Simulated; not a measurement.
# Eu3Se8Ge2, a composed functional: a self-consistent calculation at fixed positions

Program: an electronic-structure code (development build), plane waves with its own PAW datasets. The cell is a crystal's, with a point defect. It was generated, and needn't be a real material.

## Input

Lengths are in Å, energies in eV and positions fractional. Keys for the starting density, mixing and convergence are left out.

```yaml
crystal:
  lattice:
    - [6.804081, -0.153727, 0.066993]
    - [-0.155729, 7.117966, 0.00252]
    - [-2.475629, 0.06052, 7.950877]
  atoms:
    - { symbol: Eu, position: [0.719589, 0.22693, 0.049234] }
    - { symbol: Eu, position: [0.269489, 0.726472, 0.951441] }
    - { symbol: Eu, position: [0.755831, 0.212321, 0.559586] }
    - { symbol: Se, position: [0.084555, 0.275861, 0.382737] }
    - { symbol: Se, position: [0.918587, 0.77829, 0.61848] }
    - { symbol: Se, position: [0.086265, 0.288096, 0.912071] }
    - { symbol: Se, position: [0.911813, 0.794494, 0.085571] }
    - { symbol: Se, position: [0.524796, 0.489973, 0.261238] }
    - { symbol: Se, position: [0.480572, 0.987125, 0.737149] }
    - { symbol: Ge, position: [0.267738, 0.25265, 0.193494] }
    - { symbol: Ge, position: [0.725753, 0.738947, 0.80263] }
    - { symbol: Se, position: [0.478729, 0.982313, 0.245744] }
    - { symbol: Se, position: [0.526754, 0.480392, 0.749485] }
kpoints:
  mp_grid: { grid: [3, 3, 3], shift: [0.0, 0.0, 0.0] }
magnetization:
  spin_polarized: false
scf:
  occupations: { method: fermi_dirac }
  lower_state_search: standard
hamiltonian:
  pseudopotentials: { kind: paw }
  xc: { exchange: r2scan, correlation: pbesol }
basis:
  ecutwfc: 500
```

## Result

- Free energy: -78858.4086 eV per cell, -6066.0314 eV per atom (its zero depends on the PAW datasets)
- Energy extrapolated to zero smearing: -78858.2751 eV per cell
- Valence electrons: 207
- k-points at the start of the run: 14
- Spin: not polarised

Electrons near each atom are the smooth valence density's integral over a sphere (radii in Å: Eu 1.40, Se 1.40, Ge 1.40). The spheres may overlap, only waves up to 11 Å⁻¹ are summed, and the values aren't ionic charges.

| Atom | Electrons |
|---|---|
| Eu 1 | 14.55 |
| Eu 2 | 14.54 |
| Eu 3 | 14.54 |
| Se 4 | 15.13 |
| Se 5 | 15.08 |
| Se 6 | 15.14 |
| Se 7 | 15.06 |
| Se 8 | 15.09 |
| Se 9 | 15.11 |
| Ge 10 | 13.21 |
| Ge 11 | 13.32 |
| Se 12 | 15.10 |
| Se 13 | 15.22 |

Long-wave Fourier components of the smooth valence density, as its integral over the cell times exp(-iG·r), in electrons:

| h k l | d, Å | Re | Im |
|---|---|---|---|
| 0 0 1 | 7.975 | 25.1 | 5.82 |
| 0 1 0 | 7.113 | 3.17 | -14.4 |
| 1 0 0 | 6.512 | -14.8 | 15.1 |
| 1 0 -1 | 5.952 | 20.7 | -13.3 |
| 0 1 1 | 5.312 | -31.9 | 10.9 |
| 0 1 -1 | 5.304 | 26.6 | 12.9 |
| 1 -1 0 | 4.907 | 12.2 | 4.47 |
| 1 1 0 | 4.705 | -11.0 | 4.09 |
| 1 -1 -1 | 4.656 | -3.83 | 5.82 |
| 1 1 -1 | 4.478 | 3.49 | -1.21 |
| 1 0 1 | 4.455 | -21.5 | -11.3 |
| 0 0 2 | 3.987 | -25.7 | -9.18 |
| 1 0 -2 | 3.943 | 30.2 | 6.11 |
| 1 -1 1 | 3.824 | -1.29 | -3.19 |

This state isn't known to be the ground state.
